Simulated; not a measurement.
# Ag3Ca3As3, a composed functional: a self-consistent calculation at fixed positions

Program: an electronic-structure code (development build), plane waves with its own PAW datasets. The cell matches entry 7209305 of the Crystallography Open Database, at 1.015 times its volume per atom.

## Input

Lengths are in Å, energies in eV and positions fractional. Keys for the starting density, mixing and convergence are left out.

```yaml
crystal:
  lattice:
    - [7.239669, 0.0, 0.0]
    - [-3.619834, 6.26974, 0.0]
    - [0.0, 0.0, 4.291142]
  atoms:
    - { symbol: Ag, position: [0.2492, 0.0, 0.0] }
    - { symbol: Ag, position: [0.7508, 0.7508, 0.0] }
    - { symbol: Ag, position: [0.0, 0.2492, 0.0] }
    - { symbol: Ca, position: [0.5854, 0.0, 0.5] }
    - { symbol: Ca, position: [0.4146, 0.4146, 0.5] }
    - { symbol: Ca, position: [0.0, 0.5854, 0.5] }
    - { symbol: As, position: [0.3333, 0.6667, 0.0] }
    - { symbol: As, position: [0.6667, 0.3333, 0.0] }
    - { symbol: As, position: [0.0, 0.0, 0.5] }
kpoints:
  mp_grid: { grid: [2, 2, 3], shift: [0, 0, 0] }
magnetization:
  spin_polarized: false
scf:
  occupations: { method: cold, width: 0.1778 }
hamiltonian:
  pseudopotentials: { kind: paw }
  xc:
    exchange: hjs_pbesol
    correlation: pbesol
    exx: { coeff: 0.329, omega: 0.265 }
basis:
  ecutwfc: 420
```

## Result

The hybrid ran on the mesh above. Its free energy and density were then corrected to a 3×3×4 mesh, by adding the change that a PBEsol run showed between the two meshes.

- Free energy: -42563.5016 eV per cell, -4729.2780 eV per atom (its zero depends on the PAW datasets)
- Valence electrons: 132
- k-points at the start of the run: 6
- Spin: not polarised

Electrons near each atom are the smooth valence density's integral over a sphere (radii in Å: Ag 1.40, Ca 1.40, As 1.40). The spheres may overlap, only waves up to 11 Å⁻¹ are summed, and the values aren't ionic charges.

| Atom | Electrons |
|---|---|
| Ag 1 | 18.08 |
| Ag 2 | 18.09 |
| Ag 3 | 18.08 |
| Ca 4 | 8.42 |
| Ca 5 | 8.42 |
| Ca 6 | 8.42 |
| As 7 | 14.15 |
| As 8 | 14.15 |
| As 9 | 14.10 |

Long-wave Fourier components of the smooth valence density, as its integral over the cell times exp(-iG·r), in electrons:

| h k l | d, Å | Re | Im |
|---|---|---|---|
| 0 1 0 | 6.270 | 11.3 | 0.00 |
| 1 0 0 | 6.270 | 11.3 | 0.00 |
| 1 -1 0 | 6.270 | 11.2 | 0.00 |
| 0 0 1 | 4.291 | 37.0 | 0.00 |
| 1 1 0 | 3.620 | 11.9 | -16.1 |
| 1 -2 0 | 3.620 | 11.9 | -16.1 |
| 2 -1 0 | 3.620 | 11.9 | 16.1 |
| 0 1 1 | 3.541 | -3.59 | 0.00 |
| 0 1 -1 | 3.541 | -3.59 | 0.00 |
| 1 0 1 | 3.541 | -3.59 | 0.00 |
| 1 0 -1 | 3.541 | -3.59 | 0.00 |
| 1 -1 1 | 3.541 | -3.60 | 0.00 |
| 1 -1 -1 | 3.541 | -3.60 | 0.00 |
| 0 2 0 | 3.135 | -1.89 | 0.00 |

This state isn't known to be the ground state.
